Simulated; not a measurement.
# O13Ni2Sr4Mo2, r2SCAN +U: a self-consistent calculation at fixed positions

Program: an electronic-structure code (development build), plane waves with its own PAW datasets. The cell is a crystal's, with a point defect. It was generated, and needn't be a real material.

## Input

Lengths are in Å, energies in eV and positions fractional. Keys for the starting density, mixing and convergence are left out.

```yaml
crystal:
  lattice:
    - [-4.148467, 8.177311, 3.771377]
    - [4.092382, -0.012667, 3.740626]
    - [4.143557, 4.118121, -0.063842]
  atoms:
    - { symbol: O, position: [0.371991, 0.615855, 0.266514] }
    - { symbol: O, position: [0.880485, 0.133788, 0.239805] }
    - { symbol: O, position: [0.112384, 0.852494, 0.255812] }
    - { symbol: O, position: [0.617695, 0.361367, 0.271408] }
    - { symbol: O, position: [0.125142, 0.881462, 0.736008] }
    - { symbol: O, position: [0.620229, 0.369476, 0.752612] }
    - { symbol: O, position: [0.375966, 0.621938, 0.748685] }
    - { symbol: O, position: [0.885886, 0.131995, 0.740439] }
    - { symbol: O, position: [0.12387, 0.370084, 0.753858] }
    - { symbol: O, position: [0.622228, 0.868819, 0.761678] }
    - { symbol: O, position: [0.371443, 0.122179, 0.245814] }
    - { symbol: O, position: [0.875411, 0.619585, 0.250402] }
    - { symbol: Ni, position: [0.2537, 0.762707, 0.482896], spin: 2.0 }
    - { symbol: Ni, position: [0.753887, 0.2438, 0.513798], spin: -2.0 }
    - { symbol: Sr, position: [0.116046, 0.380678, 0.254387] }
    - { symbol: Sr, position: [0.628128, 0.864661, 0.248466] }
    - { symbol: Sr, position: [0.377728, 0.119306, 0.744722] }
    - { symbol: Sr, position: [0.875132, 0.636775, 0.74787] }
    - { symbol: Mo, position: [0.003074, 0.987182, 0.998555], spin: 2.0 }
    - { symbol: Mo, position: [0.498135, 0.497574, 0.000929], spin: -2.0 }
    - { symbol: O, position: [0.782349, 0.18915, 0.222488] }
kpoints:
  mp_grid: { grid: [2, 4, 4], shift: [0.5, 0.5, 0.5] }
magnetization:
  spin_polarized: true
scf:
  occupations: { method: fermi_dirac }
hamiltonian:
  pseudopotentials: { kind: paw }
  xc: r2scan
  hubbard:
    projectors: all-electron-ortho-atomic
    sites: [{ species: Ni, l: d, u_eff: 6.0 }]
basis:
  ecutwfc: 500
```

## Result

- Free energy: -43241.9257 eV per cell, -2059.1393 eV per atom (its zero depends on the PAW datasets)
- Energy extrapolated to zero smearing: -43241.8992 eV per cell
- Valence electrons: 182
- k-points at the start of the run: 16
- Spin: collinear
- Total spin moment of the cell: about 0.0 μB

Electrons near each atom are the smooth valence density's integral over a sphere (radii in Å: O 0.95, Ni 1.38, Sr 1.40, Mo 1.40). The spheres may overlap, only waves up to 11 Å⁻¹ are summed, and the values aren't ionic charges. The spin moments are the program's own, from other spheres that don't overlap.

| Atom | Electrons | Spin moment, μB |
|---|---|---|
| O 1 | 5.69 | 0.01 |
| O 2 | 6.91 | -0.01 |
| O 3 | 5.72 | 0.02 |
| O 4 | 5.68 | -0.02 |
| O 5 | 5.70 | 0.02 |
| O 6 | 5.69 | -0.01 |
| O 7 | 5.68 | 0.01 |
| O 8 | 5.73 | -0.02 |
| O 9 | 5.75 | 0.01 |
| O 10 | 5.79 | -0.02 |
| O 11 | 5.80 | 0.02 |
| O 12 | 5.81 | -0.02 |
| Ni 13 | 18.06 | 1.68 |
| Ni 14 | 18.41 | -1.66 |
| Sr 15 | 7.99 | 0.00 |
| Sr 16 | 8.09 | 0.00 |
| Sr 17 | 7.97 | 0.00 |
| Sr 18 | 8.02 | 0.00 |
| Mo 19 | 13.36 | 0.04 |
| Mo 20 | 13.11 | 0.00 |
| O 21 | 7.00 | -0.03 |

Long-wave Fourier components of the smooth valence density, as its integral over the cell times exp(-iG·r), in electrons:

| h k l | d, Å | Re | Im |
|---|---|---|---|
| 1 0 0 | 9.236 | 1.95 | 5.16 |
| 1 0 1 | 4.949 | 2.73 | -0.05 |
| 0 1 1 | 4.909 | -2.18 | -0.12 |
| 0 0 1 | 4.674 | -11.2 | -5.23 |
| 2 0 0 | 4.618 | -11.9 | 3.20 |
| 0 1 0 | 4.614 | 2.92 | -3.94 |
| 1 -1 0 | 4.594 | -14.8 | 1.74 |
| 1 1 1 | 4.572 | -9.34 | -2.62 |
| 1 -1 -1 | 4.131 | 42.0 | -5.31 |
| 2 0 1 | 4.106 | 46.0 | 3.62 |
| 1 1 0 | 3.780 | 49.0 | 0.83 |
| 2 -1 0 | 3.747 | -5.37 | -3.32 |
| 1 0 -1 | 3.671 | -2.00 | 2.54 |
| 2 1 1 | 3.589 | 4.63 | 0.47 |

This state isn't known to be the ground state.
